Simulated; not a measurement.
# ScCo3Si2, a composed functional: a self-consistent calculation at fixed positions

Program: an electronic-structure code (development build), plane waves with its own PAW datasets. The cell is a known structure type with other elements put in, then strained and with its atoms displaced. It was generated, and needn't be a real material.

## Input

Lengths are in Å, energies in eV and positions fractional. Keys for the starting density, mixing and convergence are left out.

```yaml
crystal:
  lattice:
    - [5.287794, -0.020318, -0.010539]
    - [-2.661493, 4.411223, -0.069938]
    - [-0.006418, -0.05288, 3.312624]
  atoms:
    - { symbol: Sc, position: [0.984291, 0.997462, 0.965034] }
    - { symbol: Co, position: [0.516498, 0.039227, 0.516504] }
    - { symbol: Co, position: [0.527947, 0.51872, 0.589168] }
    - { symbol: Co, position: [0.972435, 0.465502, 0.542596] }
    - { symbol: Si, position: [0.353716, 0.65147, 0.004421] }
    - { symbol: Si, position: [0.645272, 0.305839, 0.076172] }
kpoints:
  mp_grid: { grid: [4, 4, 5], shift: [0.0, 0.0, 0.5] }
magnetization:
  spin_polarized: false
scf:
  occupations: { method: fermi_dirac }
  lower_state_search: "off"
hamiltonian:
  pseudopotentials: { kind: paw }
  xc: { exchange: pbe, correlation: lda }
basis:
  ecutwfc: 420
```

## Result

- Free energy: -18924.3111 eV per cell, -3154.0518 eV per atom (its zero depends on the PAW datasets)
- Energy extrapolated to zero smearing: -18924.2630 eV per cell
- Valence electrons: 70
- k-points at the start of the run: 42
- Spin: not polarised

Electrons near each atom are the smooth valence density's integral over a sphere (radii in Å: Sc 1.40, Co 1.39, Si 1.40). The spheres may overlap, only waves up to 11 Å⁻¹ are summed, and the values aren't ionic charges.

| Atom | Electrons |
|---|---|
| Sc 1 | 9.54 |
| Co 2 | 17.62 |
| Co 3 | 17.53 |
| Co 4 | 17.28 |
| Si 5 | 4.24 |
| Si 6 | 4.94 |

Long-wave Fourier components of the smooth valence density, as its integral over the cell times exp(-iG·r), in electrons:

| h k l | d, Å | Re | Im |
|---|---|---|---|
| 1 -1 0 | 4.548 | -8.32 | -1.38 |
| 1 0 0 | 4.516 | -9.30 | 7.53 |
| 0 1 0 | 4.399 | -8.57 | -5.21 |
| 0 0 1 | 3.311 | -28.0 | 12.8 |
| 1 0 -1 | 2.697 | 16.7 | -1.63 |
| 1 -1 1 | 2.694 | 18.1 | 5.97 |
| 0 1 -1 | 2.689 | 14.8 | 11.2 |
| 1 -1 -1 | 2.660 | 18.1 | -1.10 |
| 1 0 1 | 2.645 | 13.3 | -7.35 |
| 2 -1 0 | 2.644 | -4.53 | 2.48 |
| 0 1 1 | 2.604 | 14.2 | -2.55 |
| 1 -2 0 | 2.573 | -4.48 | -8.20 |
| 1 1 0 | 2.556 | -3.90 | -2.92 |
| 2 -2 0 | 2.274 | 35.7 | 1.89 |

This state isn't known to be the ground state.
